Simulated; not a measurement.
# Ba2Cd2Sb2F2, r2SCAN: a self-consistent calculation at fixed positions

Program: an electronic-structure code (development build), plane waves with its own PAW datasets. The cell is strained, with displaced atoms. It was generated, and needn't be a real material.

## Input

Lengths are in Å, energies in eV and positions fractional. Keys for the starting density, mixing and convergence are left out.

```yaml
crystal:
  lattice:
    - [4.696835, 0.053559, 0.032119]
    - [0.053559, 4.67704, -0.027033]
    - [0.068318, -0.0575, 10.086496]
  atoms:
    - { symbol: Ba, position: [0.269961, 0.257065, 0.374034] }
    - { symbol: Ba, position: [0.756517, 0.762631, 0.620875] }
    - { symbol: Cd, position: [0.283114, 0.760693, 0.99421] }
    - { symbol: Cd, position: [0.76134, 0.243777, 0.995199] }
    - { symbol: Sb, position: [0.191782, 0.231427, 0.826411] }
    - { symbol: Sb, position: [0.782748, 0.731195, 0.171055] }
    - { symbol: F, position: [0.233842, 0.709212, 0.514295] }
    - { symbol: F, position: [0.759873, 0.191624, 0.494303] }
kpoints:
  mp_grid: { grid: [4, 4, 2], shift: [0.5, 0.5, 0.0] }
magnetization:
  spin_polarized: false
scf:
  occupations: { method: fermi_dirac, width: 0.0161 }
  lower_state_search: "off"
hamiltonian:
  pseudopotentials: { kind: paw }
  xc: r2scan
basis:
  ecutwfc: 500
```

## Result

- Free energy: -43092.7828 eV per cell, -5386.5979 eV per atom (its zero depends on the PAW datasets)
- Energy extrapolated to zero smearing: -43092.7828 eV per cell
- Valence electrons: 104
- k-points at the start of the run: 16
- Spin: not polarised

Electrons near each atom are the smooth valence density's integral over a sphere (radii in Å: Ba 1.40, Cd 1.40, Sb 1.40, F 0.96). The spheres may overlap, only waves up to 11 Å⁻¹ are summed, and the values aren't ionic charges.

| Atom | Electrons |
|---|---|
| Ba 1 | 7.32 |
| Ba 2 | 7.36 |
| Cd 3 | 18.70 |
| Cd 4 | 18.76 |
| Sb 5 | 13.22 |
| Sb 6 | 13.17 |
| F 7 | 6.74 |
| F 8 | 6.75 |

Long-wave Fourier components of the smooth valence density, as its integral over the cell times exp(-iG·r), in electrons:

| h k l | d, Å | Re | Im |
|---|---|---|---|
| 0 0 1 | 10.085 | 25.4 | 1.56 |
| 0 0 2 | 5.043 | 33.4 | 1.33 |
| 1 0 0 | 4.696 | 4.98 | 0.93 |
| 0 1 0 | 4.676 | 2.65 | 0.21 |
| 1 0 1 | 4.279 | 12.5 | 2.68 |
| 0 1 -1 | 4.261 | -10.5 | -2.87 |
| 1 0 -1 | 4.234 | -12.4 | -1.68 |
| 0 1 1 | 4.223 | 12.2 | 2.46 |
| 1 0 2 | 3.460 | 18.8 | 0.91 |
| 0 1 -2 | 3.449 | -23.9 | -1.31 |
| 1 0 -2 | 3.413 | -26.8 | 0.39 |
| 0 1 2 | 3.409 | 28.0 | 2.53 |
| 0 0 3 | 3.362 | 3.57 | 3.64 |
| 1 1 0 | 3.352 | 12.9 | -3.07 |

This state isn't known to be the ground state.
